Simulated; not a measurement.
# Ta2S4, r2SCAN: a self-consistent calculation at fixed positions

Program: an electronic-structure code (development build), plane waves with its own PAW datasets. The cell is strained, with displaced atoms. It was generated, and needn't be a real material.

## Input

Lengths are in Å, energies in eV and positions fractional. Keys for the starting density, mixing and convergence are left out.

```yaml
crystal:
  lattice:
    - [3.129377, 0.05064, 0.104464]
    - [-1.520832, 2.729344, -0.064539]
    - [0.381323, -0.051874, 12.561405]
  atoms:
    - { symbol: Ta, position: [0.010515, 0.997914, 0.250142] }
    - { symbol: Ta, position: [0.980283, 0.003589, 0.749536] }
    - { symbol: S, position: [0.332951, 0.666047, 0.116303] }
    - { symbol: S, position: [0.653304, 0.324637, 0.623184] }
    - { symbol: S, position: [0.334825, 0.670164, 0.381382] }
    - { symbol: S, position: [0.660564, 0.342456, 0.878229] }
kpoints:
  mp_grid: { grid: [6, 6, 2], shift: [0.5, 0.0, 0.0] }
magnetization:
  spin_polarized: false
scf:
  occupations: { method: fermi_dirac }
  lower_state_search: "off"
hamiltonian:
  pseudopotentials: { kind: paw }
  xc: r2scan
basis:
  ecutwfc: 500
```

## Result

- Free energy: -23518.1824 eV per cell, -3919.6971 eV per atom (its zero depends on the PAW datasets)
- Energy extrapolated to zero smearing: -23518.1161 eV per cell
- Valence electrons: 50
- k-points at the start of the run: 36
- Spin: not polarised

Electrons near each atom are the smooth valence density's integral over a sphere (radii in Å: Ta 1.40, S 1.32). The spheres may overlap, only waves up to 11 Å⁻¹ are summed, and the values aren't ionic charges.

| Atom | Electrons |
|---|---|
| Ta 1 | 11.46 |
| Ta 2 | 11.59 |
| S 3 | 5.50 |
| S 4 | 5.59 |
| S 5 | 5.52 |
| S 6 | 5.57 |

Long-wave Fourier components of the smooth valence density, as the integral over the cell of the density times exp(-iG·r), in electrons:

| h k l | d, Å | Re | Im |
|---|---|---|---|
| 0 0 1 | 12.541 | 0.04 | 0.26 |
| 0 0 2 | 6.271 | -20.4 | -0.03 |
| 0 0 3 | 4.180 | 0.31 | -0.49 |
| 0 0 4 | 3.135 | 2.58 | -0.01 |
| 1 0 0 | 2.756 | 7.02 | 0.22 |
| 0 1 0 | 2.753 | 7.36 | -0.05 |
| 1 0 1 | 2.721 | -6.24 | -0.21 |
| 0 1 -1 | 2.695 | -5.60 | 0.14 |
| 0 1 1 | 2.684 | 5.11 | 0.01 |
| 1 -1 0 | 2.680 | 7.27 | 0.23 |
| 1 0 -1 | 2.663 | 6.05 | 0.24 |
| 1 -1 1 | 2.653 | 3.83 | 0.06 |
| 1 -1 -1 | 2.589 | -3.48 | -0.12 |
| 1 0 2 | 2.572 | -10.9 | -0.49 |

This state isn't known to be the ground state.
